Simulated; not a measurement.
# NC2H6, r2SCAN: a self-consistent calculation at fixed positions

Program: an electronic-structure code (development build), plane waves with its own PAW datasets. The system is an isolated atom, molecule or cluster in a periodic box.

## Input

Lengths are in Å, energies in eV and positions fractional. Keys for the starting density, mixing and convergence are left out.

```yaml
crystal:
  lattice:
    - [11.439906, 0.0, 0.0]
    - [0.0, 11.061549, 0.0]
    - [0.0, 0.0, 10.98763]
  atoms:
    - { symbol: "N", position: [0.441599902, 0.544775401, 0.388075322], spin: 0.0 }
    - { symbol: C, position: [0.548525644, 0.537478123, 0.459053024], spin: 0.0 }
    - { symbol: C, position: [0.515891181, 0.47558914, 0.578094806], spin: 1.0 }
    - { symbol: H, position: [0.386431207, 0.59091979, 0.437239492], spin: 0.0 }
    - { symbol: H, position: [0.410328543, 0.454521911, 0.383592932], spin: 0.0 }
    - { symbol: H, position: [0.613568793, 0.482660647, 0.412913027], spin: 0.0 }
    - { symbol: H, position: [0.596056311, 0.620846952, 0.46829148], spin: 0.0 }
    - { symbol: H, position: [0.504045654, 0.379153048, 0.570270472], spin: 0.0 }
    - { symbol: H, position: [0.446833285, 0.520032016, 0.616407068], spin: 0.0 }
kpoints:
  mp_grid: { grid: [1, 1, 1], shift: [0.0, 0.0, 0.0] }
magnetization:
  spin_polarized: true
scf:
  occupations: { method: fermi_dirac, width: 0.0307 }
hamiltonian:
  pseudopotentials: { kind: paw }
  xc: r2scan
basis:
  ecutwfc: 500
```

## Result

- Free energy: -982.8454 eV per cell, -109.2050 eV per atom (its zero depends on the PAW datasets)
- Energy extrapolated to zero smearing: -982.8454 eV per cell
- Valence electrons: 19
- k-points at the start of the run: 1
- Spin: collinear
- Total spin moment of the cell: about 1.0 μB

Electrons near each atom are the smooth valence density's integral over a sphere (radii in Å: N 1.02, C 1.06, H 0.66). The spheres may overlap, only waves up to 11 Å⁻¹ are summed, and the values aren't ionic charges. The spin moments are the program's own, from other spheres that don't overlap.

| Atom | Electrons | Spin moment, μB |
|---|---|---|
| N 1 | 5.48 | 0.04 |
| C 2 | 4.78 | -0.01 |
| C 3 | 4.35 | 0.15 |
| H 4 | 1.06 | 0.00 |
| H 5 | 0.89 | 0.00 |
| H 6 | 0.90 | 0.00 |
| H 7 | 0.91 | 0.00 |
| H 8 | 0.89 | 0.00 |
| H 9 | 0.97 | 0.00 |

Long-wave Fourier components of the smooth valence density, as its integral over the cell times exp(-iG·r), in electrons:

| h k l | d, Å | Re | Im |
|---|---|---|---|
| 1 0 0 | 11.440 | -17.0 | -0.40 |
| 0 1 0 | 11.062 | -17.3 | 1.97 |
| 0 0 1 | 10.988 | -15.6 | -2.96 |
| 1 1 0 | 7.952 | 15.8 | -1.21 |
| 1 -1 0 | 7.952 | 15.3 | 2.04 |
| 1 0 1 | 7.925 | 13.0 | 2.29 |
| 1 0 -1 | 7.925 | 15.0 | -2.45 |
| 0 1 1 | 7.795 | 15.9 | 1.10 |
| 0 1 -1 | 7.795 | 12.5 | -4.36 |
| 1 1 1 | 6.442 | -13.5 | -1.04 |
| 1 1 -1 | 6.442 | -12.2 | 3.76 |
| 1 -1 1 | 6.442 | -10.2 | -3.29 |
| 1 -1 -1 | 6.442 | -15.2 | 0.68 |
| 2 0 0 | 5.720 | 12.1 | 0.73 |

This state isn't known to be the ground state.
